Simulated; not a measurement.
# Cr3KS8Cd2, PBE: a self-consistent calculation at fixed positions

Program: an electronic-structure code (development build), plane waves with its own PAW datasets. The cell is a crystal's, with a point defect. It was generated, and needn't be a real material.

## Input

Lengths are in Å, energies in eV and positions fractional. Keys for the starting density, mixing and convergence are left out.

```yaml
crystal:
  lattice:
    - [-0.003451, 5.295571, 5.261491]
    - [5.31673, 0.001728, 5.256312]
    - [5.33605, 5.309713, -0.017593]
  atoms:
    - { symbol: Cr, position: [0.622385, 0.589811, 0.629763] }
    - { symbol: K, position: [0.136296, 0.654831, 0.641018] }
    - { symbol: Cr, position: [0.622375, 0.610504, 0.139125] }
    - { symbol: Cr, position: [0.628046, 0.177481, 0.580606] }
    - { symbol: S, position: [0.405865, 0.397747, 0.374454] }
    - { symbol: S, position: [0.463245, 0.835669, 0.859097] }
    - { symbol: S, position: [0.374992, 0.382269, 0.840362] }
    - { symbol: S, position: [0.886412, 0.428741, 0.826672] }
    - { symbol: S, position: [0.831953, 0.430134, 0.380265] }
    - { symbol: S, position: [0.83653, 0.883285, 0.884608] }
    - { symbol: S, position: [0.379891, 0.863468, 0.373057] }
    - { symbol: S, position: [0.858355, 0.869851, 0.426264] }
    - { symbol: Cd, position: [0.043695, 0.983378, 0.024282] }
    - { symbol: Cd, position: [0.234342, 0.257034, 0.258167] }
kpoints:
  mp_grid: { grid: [3, 3, 3], shift: [0.5, 0.0, 0.5] }
magnetization:
  spin_polarized: false
scf:
  occupations: { method: fermi_dirac, width: 0.0145 }
  lower_state_search: "off"
hamiltonian:
  pseudopotentials: { kind: paw }
  xc: pbe
basis:
  ecutwfc: 420
```

## Result

- Free energy: -35396.7433 eV per cell, -2528.3388 eV per atom (its zero depends on the PAW datasets)
- Energy extrapolated to zero smearing: -35396.7356 eV per cell
- Valence electrons: 139
- k-points at the start of the run: 14
- Spin: not polarised

Electrons near each atom are the smooth valence density's integral over a sphere (radii in Å: Cr 1.40, K 1.40, S 1.32, Cd 1.40). The spheres may overlap, only waves up to 11 Å⁻¹ are summed, and the values aren't ionic charges.

| Atom | Electrons |
|---|---|
| Cr 1 | 13.22 |
| K 2 | 8.45 |
| Cr 3 | 13.26 |
| Cr 4 | 13.17 |
| S 5 | 5.41 |
| S 6 | 5.25 |
| S 7 | 5.36 |
| S 8 | 5.21 |
| S 9 | 5.48 |
| S 10 | 5.19 |
| S 11 | 5.33 |
| S 12 | 5.24 |
| Cd 13 | 18.65 |
| Cd 14 | 18.78 |

Long-wave Fourier components of the smooth valence density, as its integral over the cell times exp(-iG·r), in electrons:

| h k l | d, Å | Re | Im |
|---|---|---|---|
| 0 0 1 | 6.138 | -2.65 | -6.02 |
| 1 0 0 | 6.117 | -6.75 | 2.85 |
| 1 1 1 | 6.111 | -5.23 | -1.16 |
| 0 1 0 | 6.109 | -5.50 | -1.79 |
| 0 1 1 | 5.328 | 1.91 | 5.51 |
| 1 0 1 | 5.302 | 1.62 | -11.7 |
| 1 1 0 | 5.268 | 6.73 | -8.78 |
| 1 1 2 | 3.764 | 24.4 | -7.99 |
| 1 0 -1 | 3.754 | 34.9 | -4.17 |
| 1 -1 0 | 3.753 | 35.5 | -9.15 |
| 0 1 -1 | 3.741 | 27.8 | 10.8 |
| 1 2 1 | 3.738 | 26.7 | -5.28 |
| 2 1 1 | 3.732 | 34.4 | -5.24 |
| 0 1 2 | 3.215 | 29.6 | 19.6 |

This state isn't known to be the ground state.
